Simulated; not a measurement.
# F6AgGe, a composed functional: a self-consistent calculation at fixed positions

Program: an electronic-structure code (development build), plane waves with its own PAW datasets. The cell is a known structure type with other elements put in, at an estimated volume, with no exact symmetry. It was generated, and needn't be a real material.

## Input

Lengths are in Å, energies in eV and positions fractional. Keys for the starting density, mixing and convergence are left out.

```yaml
crystal:
  lattice:
    - [4.99405503, 0.07098647, -0.1097106]
    - [-2.36421677, 4.36479199, 0.11836512]
    - [-0.07507634, -2.55319178, 4.87200499]
  atoms:
    - { symbol: F, position: [0.273454, 0.87862, 0.770294] }
    - { symbol: F, position: [0.741054, 0.09922, 0.221721] }
    - { symbol: F, position: [0.555828, 0.420571, 0.734414] }
    - { symbol: F, position: [0.400519, 0.533167, 0.225214] }
    - { symbol: F, position: [0.845384, 0.117477, 0.716126] }
    - { symbol: F, position: [0.154889, 0.895283, 0.285399] }
    - { symbol: Ag, position: [0.998093, 0.993129, 0.013479] }
    - { symbol: Ge, position: [0.448793, 0.018723, 0.520073] }
kpoints:
  mp_grid: { grid: [4, 5, 4], shift: [0.5, 0.0, 0.0] }
magnetization:
  spin_polarized: false
scf:
  occupations: { method: fermi_dirac, width: 0.0141 }
  lower_state_search: "off"
hamiltonian:
  pseudopotentials: { kind: paw }
  xc: { exchange: { slater: 0.67, rpbe: 0.33 }, correlation: pbe }
basis:
  ecutwfc: 420
```

## Result

- Free energy: -16442.4495 eV per cell, -2055.3062 eV per atom (its zero depends on the PAW datasets)
- Energy extrapolated to zero smearing: -16442.4475 eV per cell
- Valence electrons: 75
- k-points at the start of the run: 40
- Spin: not polarised

Electrons near each atom are the smooth valence density's integral over a sphere (radii in Å: F 0.96, Ag 1.40, Ge 1.40). The spheres may overlap, only waves up to 11 Å⁻¹ are summed, and the values aren't ionic charges.

| Atom | Electrons |
|---|---|
| F 1 | 6.69 |
| F 2 | 6.68 |
| F 3 | 6.76 |
| F 4 | 6.60 |
| F 5 | 6.64 |
| F 6 | 6.87 |
| Ag 7 | 18.33 |
| Ge 8 | 15.00 |

Long-wave Fourier components of the smooth valence density, as its integral over the cell times exp(-iG·r), in electrons:

| h k l | d, Å | Re | Im |
|---|---|---|---|
| 0 0 1 | 4.907 | 3.97 | 0.18 |
| 1 0 0 | 4.269 | -0.55 | -4.67 |
| 1 -1 0 | 4.157 | 3.38 | -4.01 |
| 0 1 -1 | 4.096 | -1.25 | 2.36 |
| 0 1 0 | 3.927 | 32.2 | -2.04 |
| 1 0 -1 | 3.747 | 25.1 | 6.73 |
| 1 -1 1 | 3.584 | 28.2 | 1.56 |
| 1 -1 -1 | 2.875 | 14.2 | 8.31 |
| 1 0 1 | 2.868 | 16.4 | -0.60 |
| 0 1 -2 | 2.697 | 19.6 | 2.66 |
| 1 1 -1 | 2.572 | 11.5 | 4.22 |
| 0 1 1 | 2.555 | 5.19 | 1.80 |
| 2 -1 0 | 2.495 | 0.27 | 6.03 |
| 1 -2 1 | 2.471 | 3.58 | 1.82 |

This state isn't known to be the ground state.
